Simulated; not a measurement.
# Co4Rh4As4, PBE: a self-consistent calculation at fixed positions

Program: an electronic-structure code (development build), plane waves with its own PAW datasets. The cell matches entry 1008977 of the Crystallography Open Database, at 1.043 times its volume per atom.

## Input

Lengths are in Å, energies in eV and positions fractional. Keys for the starting density, mixing and convergence are left out.

```yaml
crystal:
  lattice:
    - [6.001811, 0.0, 0.0]
    - [0.0, 3.799051, 0.0]
    - [0.0, 0.0, 7.128545]
  atoms:
    - { symbol: Co, position: [0.86, 0.25, 0.06] }
    - { symbol: Co, position: [0.64, 0.75, 0.56] }
    - { symbol: Co, position: [0.36, 0.25, 0.44] }
    - { symbol: Co, position: [0.14, 0.75, 0.94] }
    - { symbol: Rh, position: [0.97, 0.25, 0.677] }
    - { symbol: Rh, position: [0.53, 0.75, 0.177] }
    - { symbol: Rh, position: [0.47, 0.25, 0.823] }
    - { symbol: Rh, position: [0.03, 0.75, 0.323] }
    - { symbol: As, position: [0.247, 0.25, 0.121] }
    - { symbol: As, position: [0.253, 0.75, 0.621] }
    - { symbol: As, position: [0.747, 0.25, 0.379] }
    - { symbol: As, position: [0.753, 0.75, 0.879] }
kpoints:
  mp_grid: { grid: [3, 5, 3], shift: [0.0, 0.5, 0.5] }
magnetization:
  spin_polarized: false
scf:
  occupations: { method: fermi_dirac }
  lower_state_search: "off"
hamiltonian:
  pseudopotentials: { kind: paw }
  xc: pbe
basis:
  ecutwfc: 420
```

## Result

- Free energy: -65544.1732 eV per cell, -5462.0144 eV per atom (its zero depends on the PAW datasets)
- Energy extrapolated to zero smearing: -65543.9852 eV per cell
- Valence electrons: 196
- k-points at the start of the run: 12
- Spin: not polarised

Electrons near each atom are the smooth valence density's integral over a sphere (radii in Å: Co 1.39, Rh 1.40, As 1.40). The spheres may overlap, only waves up to 11 Å⁻¹ are summed, and the values aren't ionic charges.

| Atom | Electrons |
|---|---|
| Co 1 | 17.01 |
| Co 2 | 17.01 |
| Co 3 | 17.01 |
| Co 4 | 17.01 |
| Rh 5 | 16.26 |
| Rh 6 | 16.26 |
| Rh 7 | 16.26 |
| Rh 8 | 16.26 |
| As 9 | 14.52 |
| As 10 | 14.52 |
| As 11 | 14.52 |
| As 12 | 14.52 |

Long-wave Fourier components of the smooth valence density, as its integral over the cell times exp(-iG·r), in electrons:

| h k l | d, Å | Re | Im |
|---|---|---|---|
| 1 0 1 | 4.591 | 11.8 | 0.00 |
| 1 0 -1 | 4.591 | 11.8 | 0.00 |
| 0 0 2 | 3.564 | 12.5 | 0.00 |
| 0 1 1 | 3.353 | -7.30 | 0.00 |
| 0 1 -1 | 3.353 | 7.30 | 0.00 |
| 1 0 2 | 3.065 | -7.07 | 0.00 |
| 1 0 -2 | 3.065 | 7.07 | 0.00 |
| 2 0 0 | 3.001 | -9.47 | 0.00 |
| 1 1 1 | 2.927 | 3.68 | 0.00 |
| 1 1 -1 | 2.927 | 3.68 | 0.00 |
| 1 -1 1 | 2.927 | -3.68 | 0.00 |
| 1 -1 -1 | 2.927 | -3.68 | 0.00 |
| 2 0 1 | 2.766 | 3.34 | 0.00 |
| 2 0 -1 | 2.766 | -3.34 | 0.00 |

This state isn't known to be the ground state.
